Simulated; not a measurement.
# AlCo2, r2SCAN: a self-consistent calculation at fixed positions

Program: an electronic-structure code (development build), plane waves with its own PAW datasets. The cell is a known structure type with other elements put in, then strained and with its atoms displaced. It was generated, and needn't be a real material.

## Input

Lengths are in Å, energies in eV and positions fractional. Keys for the starting density, mixing and convergence are left out.

```yaml
crystal:
  lattice:
    - [3.964779, 0.069363, -0.038813]
    - [-1.922319, 3.452493, 0.066595]
    - [-0.057218, 0.080329, 5.545608]
  atoms:
    - { symbol: Al, position: [0.057133, 0.036397, 0.01882] }
    - { symbol: Co, position: [0.372732, 0.677534, 0.516195] }
    - { symbol: Co, position: [0.643357, 0.281447, 0.512641] }
kpoints:
  mp_grid: { grid: [5, 5, 3], shift: [0.0, 0.5, 0.5] }
magnetization:
  spin_polarized: false
scf:
  occupations: { method: fermi_dirac }
  lower_state_search: "off"
hamiltonian:
  pseudopotentials: { kind: paw }
  xc: r2scan
basis:
  ecutwfc: 500
```

## Result

- Free energy: -10797.0984 eV per cell, -3599.0328 eV per atom (its zero depends on the PAW datasets)
- Energy extrapolated to zero smearing: -10796.9942 eV per cell
- Valence electrons: 37
- k-points at the start of the run: 38
- Spin: not polarised

Electrons near each atom are the smooth valence density's integral over a sphere (radii in Å: Al 1.40, Co 1.39). The spheres may overlap, only waves up to 11 Å⁻¹ are summed, and the values aren't ionic charges.

| Atom | Electrons |
|---|---|
| Al 1 | 1.40 |
| Co 2 | 16.45 |
| Co 3 | 16.45 |

Long-wave Fourier components of the smooth valence density, as its integral over the cell times exp(-iG·r), in electrons:

| h k l | d, Å | Re | Im |
|---|---|---|---|
| 0 0 1 | 5.543 | -29.0 | 2.58 |
| 1 0 0 | 3.498 | -17.1 | 0.64 |
| 0 1 0 | 3.485 | -7.84 | -1.27 |
| 1 -1 0 | 3.394 | -12.4 | 2.29 |
| 0 1 1 | 2.989 | 8.09 | 0.17 |
| 1 0 -1 | 2.963 | 16.6 | 0.57 |
| 1 0 1 | 2.953 | 16.8 | -2.49 |
| 1 -1 -1 | 2.936 | 12.9 | -1.13 |
| 0 1 -1 | 2.913 | 8.27 | 1.74 |
| 1 -1 1 | 2.854 | 11.8 | -3.26 |
| 0 0 2 | 2.772 | 23.7 | -4.36 |
| 0 1 2 | 2.200 | -6.22 | 0.35 |
| 1 -1 -2 | 2.181 | -10.7 | -0.02 |
| 1 0 -2 | 2.177 | -13.2 | -1.71 |

This state isn't known to be the ground state.
